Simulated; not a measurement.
# KAs4O7, r2SCAN: a self-consistent calculation at fixed positions

Program: an electronic-structure code (development build), plane waves with its own PAW datasets. The cell is a known structure type with other elements put in, then strained and with its atoms displaced. It was generated, and needn't be a real material.

## Input

Lengths are in Å, energies in eV and positions fractional. Keys for the starting density, mixing and convergence are left out.

```yaml
crystal:
  lattice:
    - [5.036346, -0.047076, 0.082509]
    - [-2.558942, 4.347156, -0.092105]
    - [0.140549, -0.100021, 8.507455]
  atoms:
    - { symbol: K, position: [0.980829, 0.001784, 0.49824] }
    - { symbol: As, position: [0.324152, 0.684317, 0.217784] }
    - { symbol: As, position: [0.674299, 0.344471, 0.209872] }
    - { symbol: As, position: [0.328302, 0.678025, 0.795015] }
    - { symbol: As, position: [0.661163, 0.330115, 0.778339] }
    - { symbol: O, position: [0.497164, 0.003667, 0.315037] }
    - { symbol: O, position: [0.507757, 0.522225, 0.314552] }
    - { symbol: O, position: [0.984238, 0.500043, 0.320588] }
    - { symbol: O, position: [0.999948, 0.506937, 0.683775] }
    - { symbol: O, position: [0.510904, 0.514813, 0.687744] }
    - { symbol: O, position: [0.497475, 0.98665, 0.678194] }
    - { symbol: O, position: [0.999221, 0.997727, 0.000481] }
kpoints:
  mp_grid: { grid: [4, 4, 2], shift: [0.5, 0.0, 0.0] }
magnetization:
  spin_polarized: false
scf:
  occupations: { method: fermi_dirac }
  lower_state_search: "off"
hamiltonian:
  pseudopotentials: { kind: paw }
  xc: r2scan
basis:
  ecutwfc: 500
```

## Result

- Free energy: -24973.3900 eV per cell, -2081.1158 eV per atom (its zero depends on the PAW datasets)
- Energy extrapolated to zero smearing: -24973.3061 eV per cell
- Valence electrons: 111
- k-points at the start of the run: 16
- Spin: not polarised

Electrons near each atom are the smooth valence density's integral over a sphere (radii in Å: K 1.40, As 1.40, O 0.95). The spheres may overlap, only waves up to 11 Å⁻¹ are summed, and the values aren't ionic charges.

| Atom | Electrons |
|---|---|
| K 1 | 7.83 |
| As 2 | 16.29 |
| As 3 | 15.97 |
| As 4 | 15.85 |
| As 5 | 16.24 |
| O 6 | 6.08 |
| O 7 | 5.94 |
| O 8 | 6.05 |
| O 9 | 6.03 |
| O 10 | 5.98 |
| O 11 | 6.02 |
| O 12 | 5.28 |

Long-wave Fourier components of the smooth valence density, as its integral over the cell times exp(-iG·r), in electrons:

| h k l | d, Å | Re | Im |
|---|---|---|---|
| 0 0 1 | 8.502 | -3.58 | -0.16 |
| 1 -1 0 | 4.385 | -24.9 | -1.22 |
| 0 1 0 | 4.322 | -21.0 | 3.09 |
| 1 0 0 | 4.316 | -21.4 | 1.34 |
| 0 0 2 | 4.251 | -50.6 | 0.20 |
| 1 -1 1 | 3.962 | -2.87 | -0.29 |
| 0 1 -1 | 3.889 | -2.66 | 0.07 |
| 1 0 1 | 3.874 | -1.73 | -2.67 |
| 1 -1 -1 | 3.835 | -1.73 | -1.31 |
| 1 0 -1 | 3.823 | -2.28 | -0.72 |
| 0 1 1 | 3.817 | -1.43 | 0.42 |
| 1 -1 2 | 3.115 | 32.8 | 2.87 |
| 0 1 -2 | 3.066 | 34.3 | -1.45 |
| 1 0 2 | 3.054 | 35.0 | -0.08 |

This state isn't known to be the ground state.
